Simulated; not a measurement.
# Li6P2O8, PBE: a self-consistent calculation at fixed positions

Program: an electronic-structure code (development build), plane waves with its own PAW datasets. The cell is strained, with displaced atoms. It was generated, and needn't be a real material.

## Input

Lengths are in Å, energies in eV and positions fractional. Keys for the starting density, mixing and convergence are left out.

```yaml
crystal:
  lattice:
    - [6.259204, -0.034604, 0.125565]
    - [-0.029649, 5.375455, 0.116081]
    - [0.0997, 0.107573, 4.947618]
  atoms:
    - { symbol: Li, position: [0.24482, 0.310763, 0.974578] }
    - { symbol: Li, position: [0.261168, 0.66103, 0.47] }
    - { symbol: Li, position: [0.765639, 0.332852, 0.990154] }
    - { symbol: Li, position: [0.717733, 0.669635, 0.482139] }
    - { symbol: Li, position: [0.504299, 0.849238, 0.974011] }
    - { symbol: Li, position: [0.008051, 0.189277, 0.508235] }
    - { symbol: P, position: [0.022795, 0.827351, 0.016657] }
    - { symbol: P, position: [0.51046, 0.160636, 0.530738] }
    - { symbol: O, position: [0.2089, 0.692342, 0.891024] }
    - { symbol: O, position: [0.269168, 0.347146, 0.40302] }
    - { symbol: O, position: [0.820765, 0.70074, 0.897269] }
    - { symbol: O, position: [0.701742, 0.32135, 0.37435] }
    - { symbol: O, position: [0.993893, 0.120559, 0.883958] }
    - { symbol: O, position: [0.496993, 0.857575, 0.417488] }
    - { symbol: O, position: [0.495387, 0.180746, 0.79598] }
    - { symbol: O, position: [0.000744, 0.817213, 0.326651] }
kpoints:
  mp_grid: { grid: [3, 4, 4], shift: [0.5, 0.0, 0.0] }
magnetization:
  spin_polarized: false
scf:
  occupations: { method: fermi_dirac, width: 0.0269 }
  lower_state_search: "off"
hamiltonian:
  pseudopotentials: { kind: paw }
  xc: pbe
basis:
  ecutwfc: 420
```

## Result

- Free energy: -7292.9408 eV per cell, -455.8088 eV per atom (its zero depends on the PAW datasets)
- Energy extrapolated to zero smearing: -7292.9408 eV per cell
- Valence electrons: 76
- k-points at the start of the run: 26
- Spin: not polarised

Electrons near each atom are the smooth valence density's integral over a sphere (radii in Å: Li 1.40, P 1.39, O 0.95). The spheres may overlap, only waves up to 11 Å⁻¹ are summed, and the values aren't ionic charges.

| Atom | Electrons |
|---|---|
| Li 1 | 3.38 |
| Li 2 | 4.29 |
| Li 3 | 3.47 |
| Li 4 | 3.77 |
| Li 5 | 3.07 |
| Li 6 | 3.50 |
| P 7 | 9.15 |
| P 8 | 8.63 |
| O 9 | 5.93 |
| O 10 | 5.66 |
| O 11 | 5.87 |
| O 12 | 5.81 |
| O 13 | 5.80 |
| O 14 | 5.74 |
| O 15 | 6.18 |
| O 16 | 5.89 |

Long-wave Fourier components of the smooth valence density, as its integral over the cell times exp(-iG·r), in electrons:

| h k l | d, Å | Re | Im |
|---|---|---|---|
| 1 0 0 | 6.255 | 1.32 | -1.12 |
| 0 1 0 | 5.371 | 3.94 | 1.21 |
| 0 0 1 | 4.941 | -1.44 | 1.58 |
| 1 -1 0 | 4.100 | -0.70 | -5.98 |
| 1 1 0 | 4.050 | 0.56 | 7.92 |
| 1 0 1 | 3.956 | 11.2 | -0.04 |
| 1 0 -1 | 3.803 | 9.24 | 1.25 |
| 0 1 1 | 3.718 | 4.10 | 7.60 |
| 0 1 -1 | 3.560 | -1.01 | 1.85 |
| 1 1 1 | 3.228 | 1.48 | -1.76 |
| 1 -1 -1 | 3.166 | 0.77 | -1.78 |
| 1 -1 1 | 3.145 | 1.42 | -3.38 |
| 2 0 0 | 3.127 | 2.67 | -0.65 |
| 1 1 -1 | 3.045 | 2.40 | 3.14 |

This state isn't known to be the ground state.
